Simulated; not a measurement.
# Al2ZnSe4, r2SCAN: a self-consistent calculation at fixed positions

Program: an electronic-structure code (development build), plane waves with its own PAW datasets. The cell is a known structure type with other elements put in, at an estimated volume. It was generated, and needn't be a real material.

## Input

Lengths are in Å, energies in eV and positions fractional. Keys for the starting density, mixing and convergence are left out.

```yaml
crystal:
  lattice:
    - [0.0, 5.570663, 0.0]
    - [5.570663, 0.0, 0.0]
    - [2.785331, 2.785331, -5.240795]
  atoms:
    - { symbol: Al, position: [0.75, 0.25, 0.5] }
    - { symbol: Zn, position: [0.0, 0.0, 0.0] }
    - { symbol: Se, position: [0.403, 0.413, 0.724] }
    - { symbol: Se, position: [0.587, 0.127, 0.276] }
    - { symbol: Se, position: [0.873, 0.863, 0.724] }
    - { symbol: Se, position: [0.137, 0.597, 0.276] }
    - { symbol: Al, position: [0.5, 0.5, 0.0] }
kpoints:
  mp_grid: { grid: [4, 4, 4], shift: [0.0, 0.0, 0.0] }
magnetization:
  spin_polarized: false
scf:
  occupations: { method: tetrahedron }
  lower_state_search: "off"
hamiltonian:
  pseudopotentials: { kind: paw }
  xc: r2scan
basis:
  ecutwfc: 500
```

## Result

- Free energy: -26325.5225 eV per cell, -3760.7889 eV per atom (its zero depends on the PAW datasets)
- Valence electrons: 82
- k-points at the start of the run: 14
- Spin: not polarised

Electrons near each atom are the smooth valence density's integral over a sphere (radii in Å: Al 1.40, Zn 1.40, Se 1.40). The spheres may overlap, only waves up to 11 Å⁻¹ are summed, and the values aren't ionic charges.

| Atom | Electrons |
|---|---|
| Al 1 | 2.47 |
| Zn 2 | 11.07 |
| Se 3 | 15.23 |
| Se 4 | 15.23 |
| Se 5 | 15.23 |
| Se 6 | 15.23 |
| Al 7 | 2.48 |

Long-wave Fourier components of the smooth valence density, as its integral over the cell times exp(-iG·r), in electrons:

| h k l | d, Å | Re | Im |
|---|---|---|---|
| 0 0 1 | 5.241 | 1.32 | 0.00 |
| 0 1 0 | 4.919 | 4.24 | -0.18 |
| 0 1 1 | 4.919 | 4.24 | 0.18 |
| 1 0 0 | 4.919 | 4.24 | 0.18 |
| 1 0 1 | 4.919 | 4.24 | -0.18 |
| 1 1 1 | 3.939 | 10.1 | 0.00 |
| 1 -1 0 | 3.939 | 10.1 | 0.00 |
| 1 1 0 | 3.149 | 9.63 | 43.8 |
| 1 -1 1 | 3.149 | 9.63 | 43.8 |
| 1 -1 -1 | 3.149 | 9.63 | -43.8 |
| 1 1 2 | 3.149 | 9.63 | -43.8 |
| 0 1 2 | 2.960 | 12.6 | -1.00 |
| 0 1 -1 | 2.960 | 12.6 | 1.00 |
| 1 0 2 | 2.960 | 12.6 | 1.00 |

This state isn't known to be the ground state.
